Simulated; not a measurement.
# Ge2Se2Zr2, r2SCAN: a self-consistent calculation at fixed positions

Program: an electronic-structure code (development build), plane waves with its own PAW datasets. The cell is a known structure type with other elements put in, then strained and with its atoms displaced. It was generated, and needn't be a real material.

## Input

Lengths are in Å, energies in eV and positions fractional. Keys for the starting density, mixing and convergence are left out.

```yaml
crystal:
  lattice:
    - [3.619949, 0.000731, -0.01836]
    - [0.000731, 3.704535, -0.15827]
    - [-0.042354, -0.365104, 8.757813]
  atoms:
    - { symbol: Ge, position: [0.96538, 0.007524, 0.009044] }
    - { symbol: Ge, position: [0.518695, 0.508772, 0.986917] }
    - { symbol: Se, position: [0.525631, 0.015586, 0.626812] }
    - { symbol: Se, position: [0.997974, 0.489459, 0.378723] }
    - { symbol: Zr, position: [0.507741, 0.003471, 0.259408] }
    - { symbol: Zr, position: [0.006665, 0.484647, 0.745812] }
kpoints:
  mp_grid: { grid: [5, 5, 2], shift: [0.0, 0.0, 0.5] }
magnetization:
  spin_polarized: false
scf:
  occupations: { method: fermi_dirac, width: 0.045 }
  lower_state_search: "off"
hamiltonian:
  pseudopotentials: { kind: paw }
  xc: r2scan
basis:
  ecutwfc: 500
```

## Result

- Free energy: -27958.5823 eV per cell, -4659.7637 eV per atom (its zero depends on the PAW datasets)
- Energy extrapolated to zero smearing: -27958.5792 eV per cell
- Valence electrons: 84
- k-points at the start of the run: 25
- Spin: not polarised

Electrons near each atom are the smooth valence density's integral over a sphere (radii in Å: Ge 1.40, Se 1.40, Zr 1.40). The spheres may overlap, only waves up to 11 Å⁻¹ are summed, and the values aren't ionic charges.

| Atom | Electrons |
|---|---|
| Ge 1 | 13.23 |
| Ge 2 | 13.25 |
| Se 3 | 15.21 |
| Se 4 | 15.18 |
| Zr 5 | 9.93 |
| Zr 6 | 9.98 |

Long-wave Fourier components of the smooth valence density, as its integral over the cell times exp(-iG·r), in electrons:

| h k l | d, Å | Re | Im |
|---|---|---|---|
| 0 0 1 | 8.734 | 3.99 | 0.73 |
| 0 0 2 | 4.367 | 6.70 | 1.10 |
| 0 1 0 | 3.695 | -0.01 | -2.82 |
| 1 0 0 | 3.620 | 0.00 | 5.73 |
| 0 1 -1 | 3.511 | -0.64 | 0.02 |
| 1 0 -1 | 3.356 | 0.29 | 6.53 |
| 1 0 1 | 3.332 | -0.94 | -2.58 |
| 0 1 1 | 3.304 | 0.81 | 3.33 |
| 0 1 -2 | 2.946 | -0.18 | 24.1 |
| 0 0 3 | 2.911 | 34.6 | -0.13 |
| 1 0 -2 | 2.800 | -0.98 | -14.4 |
| 1 0 2 | 2.773 | 2.14 | 20.2 |
| 0 1 2 | 2.710 | -1.10 | -21.3 |
| 1 -1 0 | 2.586 | -11.8 | 3.72 |

This state isn't known to be the ground state.
